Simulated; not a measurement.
# Y2In2As2, r2SCAN: a self-consistent calculation at fixed positions

Program: an electronic-structure code (development build), plane waves with its own PAW datasets. The cell is a known structure type with other elements put in, then strained and with its atoms displaced. It was generated, and needn't be a real material.

## Input

Lengths are in Å, energies in eV and positions fractional. Keys for the starting density, mixing and convergence are left out.

```yaml
crystal:
  lattice:
    - [-0.013691, 4.297575, -0.00534]
    - [4.344092, -0.013691, 0.039845]
    - [2.087451, 2.152361, -8.456496]
  atoms:
    - { symbol: "Y", position: [0.309998, 0.336068, 0.339767] }
    - { symbol: "Y", position: [0.474384, 0.709063, 0.669426] }
    - { symbol: In, position: [0.545807, 0.949041, 0.966961] }
    - { symbol: In, position: [0.091812, 0.529328, 0.992269] }
    - { symbol: As, position: [0.102388, 0.136312, 0.735652] }
    - { symbol: As, position: [0.900584, 0.934566, 0.238193] }
kpoints:
  mp_grid: { grid: [4, 4, 2], shift: [0.5, 0.0, 0.0] }
magnetization:
  spin_polarized: false
scf:
  occupations: { method: fermi_dirac }
  lower_state_search: "off"
hamiltonian:
  pseudopotentials: { kind: paw }
  xc: r2scan
basis:
  ecutwfc: 500
```

## Result

- Free energy: -28674.3250 eV per cell, -4779.0542 eV per atom (its zero depends on the PAW datasets)
- Energy extrapolated to zero smearing: -28674.2605 eV per cell
- Valence electrons: 78
- k-points at the start of the run: 16
- Spin: not polarised

Electrons near each atom are the smooth valence density's integral over a sphere (radii in Å: Y 1.40, In 1.40, As 1.40). The spheres may overlap, only waves up to 11 Å⁻¹ are summed, and the values aren't ionic charges.

| Atom | Electrons |
|---|---|
| Y 1 | 8.68 |
| Y 2 | 8.94 |
| In 3 | 11.57 |
| In 4 | 11.61 |
| As 5 | 14.25 |
| As 6 | 14.01 |

Long-wave Fourier components of the smooth valence density, as its integral over the cell times exp(-iG·r), in electrons:

| h k l | d, Å | Re | Im |
|---|---|---|---|
| 0 0 1 | 8.473 | 13.5 | 3.36 |
| 0 0 2 | 4.236 | -12.4 | 1.23 |
| 0 1 0 | 4.226 | 13.3 | 1.33 |
| 0 1 1 | 4.189 | 4.39 | 5.51 |
| 1 0 1 | 4.168 | 13.1 | -2.88 |
| 1 0 0 | 4.163 | 8.69 | -10.5 |
| 0 1 -1 | 3.474 | -0.67 | 5.62 |
| 1 0 2 | 3.424 | -10.4 | -1.72 |
| 1 0 -1 | 3.416 | -6.06 | 7.04 |
| 0 1 2 | 3.413 | -8.52 | 5.03 |
| 1 -1 0 | 3.065 | 12.2 | 17.8 |
| 1 1 1 | 3.045 | 14.3 | 5.00 |
| 1 -1 1 | 2.896 | -20.3 | -1.27 |
| 1 1 0 | 2.876 | -7.76 | 2.74 |

This state isn't known to be the ground state.
